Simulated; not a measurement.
# Na4Hg4, a composed functional: a self-consistent calculation at fixed positions

Program: an electronic-structure code (development build), plane waves with its own PAW datasets. The cell is strained, with displaced atoms. It was generated, and needn't be a real material.

## Input

Lengths are in Å, energies in eV and positions fractional. Keys for the starting density, mixing and convergence are left out.

```yaml
crystal:
  lattice:
    - [3.591857, 5.394251, -0.002376]
    - [3.611648, -5.407438, -0.006214]
    - [0.006224, -0.001853, -5.209718]
  atoms:
    - { symbol: Na, position: [0.336454, 0.622828, 0.746305] }
    - { symbol: Na, position: [0.672579, 0.418416, 0.209819] }
    - { symbol: Hg, position: [0.287571, 0.172464, 0.793388] }
    - { symbol: Hg, position: [0.691204, 0.830655, 0.317485] }
    - { symbol: Hg, position: [0.093962, 0.329473, 0.234857] }
    - { symbol: Hg, position: [0.879411, 0.675802, 0.708854] }
    - { symbol: Na, position: [0.754887, 0.169587, 0.729497] }
    - { symbol: Na, position: [0.188189, 0.859762, 0.18487] }
kpoints:
  mp_grid: { grid: [3, 3, 4], shift: [0.5, 0.5, 0.5] }
magnetization:
  spin_polarized: false
scf:
  occupations: { method: gaussian, width: 0.0109 }
  lower_state_search: "off"
hamiltonian:
  pseudopotentials: { kind: paw }
  xc: { exchange: r2scan, correlation: pbesol }
basis:
  ecutwfc: 500
```

## Result

- Free energy: -61330.7636 eV per cell, -7666.3455 eV per atom (its zero depends on the PAW datasets)
- Energy extrapolated to zero smearing: -61330.7634 eV per cell
- Valence electrons: 116
- k-points at the start of the run: 18
- Spin: not polarised

Electrons near each atom are the smooth valence density's integral over a sphere (radii in Å: Na 1.40, Hg 1.40). The spheres may overlap, only waves up to 11 Å⁻¹ are summed, and the values aren't ionic charges.

| Atom | Electrons |
|---|---|
| Na 1 | 8.29 |
| Na 2 | 8.34 |
| Hg 3 | 18.59 |
| Hg 4 | 18.62 |
| Hg 5 | 18.57 |
| Hg 6 | 18.61 |
| Na 7 | 8.28 |
| Na 8 | 8.30 |

Long-wave Fourier components of the smooth valence density, as its integral over the cell times exp(-iG·r), in electrons:

| h k l | d, Å | Re | Im |
|---|---|---|---|
| 0 1 0 | 6.003 | -3.38 | 0.95 |
| 1 0 0 | 5.983 | 12.3 | 2.43 |
| 1 -1 0 | 5.401 | 17.7 | -0.68 |
| 0 0 1 | 5.210 | -1.20 | 1.23 |
| 0 1 1 | 3.939 | 1.52 | -10.7 |
| 1 0 1 | 3.932 | 7.64 | -18.1 |
| 0 1 -1 | 3.930 | -1.76 | -12.5 |
| 1 0 -1 | 3.926 | -7.62 | -11.9 |
| 1 -1 -1 | 3.751 | -26.7 | -7.58 |
| 1 -1 1 | 3.748 | 21.9 | -6.97 |
| 1 1 0 | 3.602 | -28.4 | -4.28 |
| 1 -2 0 | 3.225 | -3.20 | -3.40 |
| 2 -1 0 | 3.216 | -1.51 | -3.81 |
| 0 2 0 | 3.002 | -28.9 | 0.65 |

This state isn't known to be the ground state.
